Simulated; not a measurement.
# Si2TmFe2, r2SCAN: a self-consistent calculation at fixed positions

Program: an electronic-structure code (development build), plane waves with its own PAW datasets. The cell is a known structure type with other elements put in, then strained and with its atoms displaced. It was generated, and needn't be a real material.

## Input

Lengths are in Å, energies in eV and positions fractional. Keys for the starting density, mixing and convergence are left out.

```yaml
crystal:
  lattice:
    - [0.003757, 3.812064, 0.015336]
    - [3.843921, 0.003757, -0.010481]
    - [1.937731, 1.887583, -5.10387]
  atoms:
    - { symbol: Si, position: [0.325334, 0.367523, 0.271116] }
    - { symbol: Si, position: [0.624945, 0.623699, 0.753116] }
    - { symbol: Tm, position: [0.982019, 0.013608, 0.001253] }
    - { symbol: Fe, position: [0.725627, 0.264334, 0.498395] }
    - { symbol: Fe, position: [0.246961, 0.754688, 0.519633] }
kpoints:
  mp_grid: { grid: [5, 5, 4], shift: [0.0, 0.5, 0.0] }
magnetization:
  spin_polarized: true
scf:
  occupations: { method: gaussian, width: 0.1541 }
hamiltonian:
  pseudopotentials: { kind: paw }
  xc: r2scan
basis:
  ecutwfc: 500
```

## Result

- Free energy: -23174.9650 eV per cell, -4634.9930 eV per atom (its zero depends on the PAW datasets)
- Energy extrapolated to zero smearing: -23174.9369 eV per cell
- Valence electrons: 63
- k-points at the start of the run: 51
- Spin: collinear
- Total spin moment of the cell: about 0.8 μB

Electrons near each atom are the smooth valence density's integral over a sphere (radii in Å: Si 1.40, Tm 1.40, Fe 1.40). The spheres may overlap, only waves up to 11 Å⁻¹ are summed, and the values aren't ionic charges. The spin moments are the program's own, from other spheres that don't overlap.

| Atom | Electrons | Spin moment, μB |
|---|---|---|
| Si 1 | 3.95 | -0.07 |
| Si 2 | 3.93 | -0.07 |
| Tm 3 | 20.81 | -1.69 |
| Fe 4 | 16.24 | 1.27 |
| Fe 5 | 16.22 | 1.30 |

Long-wave Fourier components of the smooth valence density, as its integral over the cell times exp(-iG·r), in electrons:

| h k l | d, Å | Re | Im |
|---|---|---|---|
| 0 0 1 | 5.106 | -8.87 | 1.47 |
| 0 1 1 | 3.604 | 14.0 | -1.40 |
| 0 1 0 | 3.591 | 14.1 | -1.50 |
| 1 0 0 | 3.581 | 13.5 | 1.49 |
| 1 0 1 | 3.562 | 17.9 | 1.69 |
| 1 1 1 | 2.709 | -5.19 | 1.13 |
| 1 -1 0 | 2.704 | -5.28 | -0.02 |
| 0 1 2 | 2.555 | 17.1 | -1.91 |
| 0 0 2 | 2.553 | 33.1 | -2.33 |
| 1 0 -1 | 2.549 | 15.0 | 1.95 |
| 0 1 -1 | 2.542 | 16.9 | -0.98 |
| 1 0 2 | 2.529 | 10.6 | 1.49 |
| 1 -1 -1 | 2.399 | 32.3 | 6.68 |
| 1 1 0 | 2.395 | 32.9 | 0.84 |

This state isn't known to be the ground state. An open f shell has many self-consistent states, and a run often ends in a higher one.
